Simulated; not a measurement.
# Pd3Ge, LDA: a self-consistent calculation at fixed positions

Program: an electronic-structure code (development build), plane waves with its own PAW datasets. The cell is a known structure type with other elements put in, at an estimated volume. It was generated, and needn't be a real material.

## Input

Lengths are in Å, energies in eV and positions fractional. Keys for the starting density, mixing and convergence are left out.

```yaml
crystal:
  lattice:
    - [3.86597745, 0.0, 0.0]
    - [0.0, 3.86597745, 0.0]
    - [0.0, 0.0, 3.53352275]
  atoms:
    - { symbol: Pd, position: [0.0, 0.5, 0.5], spin: 1, spin_axis: [1.0, 0.0, 0.0] }
    - { symbol: Pd, position: [0.5, 0.0, 0.5], spin: 1, spin_axis: [1.0, 0.0, 0.0] }
    - { symbol: Ge, position: [0.0, 0.0, 0.0] }
    - { symbol: Pd, position: [0.5, 0.5, 0.0], spin: 1, spin_axis: [1.0, 0.0, 0.0] }
kpoints:
  mp_grid: { grid: [5, 5, 5], shift: [0.0, 0.0, 0.0] }
magnetization:
  noncollinear: true
  spin_orbit: false
  spin_spiral: { q: [0.0, 0.0, 0.0] }
scf:
  occupations: { method: fermi_dirac }
hamiltonian:
  pseudopotentials: { kind: paw }
  xc: lda
basis:
  ecutwfc: 420
```

## Result

- Free energy: -24750.9021 eV per cell, -6187.7255 eV per atom (its zero depends on the PAW datasets)
- Energy extrapolated to zero smearing: -24750.8844 eV per cell
- Valence electrons: 68
- k-points at the start of the run: 18
- Spin: spinor wavefunctions, with every site's spin moment under 0.01 μB

Electrons near each atom are the smooth valence density's integral over a sphere (radii in Å: Pd 1.40, Ge 1.40). The spheres may overlap, only waves up to 11 Å⁻¹ are summed, and the values aren't ionic charges.

| Atom | Electrons |
|---|---|
| Pd 1 | 17.72 |
| Pd 2 | 17.72 |
| Ge 3 | 13.24 |
| Pd 4 | 17.72 |

Long-wave Fourier components of the smooth valence density, as its integral over the cell times exp(-iG·r), in electrons:

| h k l | d, Å | Re | Im |
|---|---|---|---|
| 0 1 0 | 3.866 | -2.83 | 0.00 |
| 1 0 0 | 3.866 | -2.83 | 0.00 |
| 0 0 1 | 3.534 | -2.58 | 0.00 |
| 1 1 0 | 2.734 | -1.63 | 0.00 |
| 1 -1 0 | 2.734 | -1.63 | 0.00 |
| 0 1 1 | 2.608 | -1.43 | 0.00 |
| 0 1 -1 | 2.608 | -1.43 | 0.00 |
| 1 0 1 | 2.608 | -1.43 | 0.00 |
| 1 0 -1 | 2.608 | -1.43 | 0.00 |
| 1 1 1 | 2.162 | 32.5 | 0.00 |
| 1 1 -1 | 2.162 | 32.5 | 0.00 |
| 1 -1 1 | 2.162 | 32.5 | 0.00 |
| 1 -1 -1 | 2.162 | 32.5 | 0.00 |
| 0 2 0 | 1.933 | 28.1 | 0.00 |

This state isn't known to be the ground state.
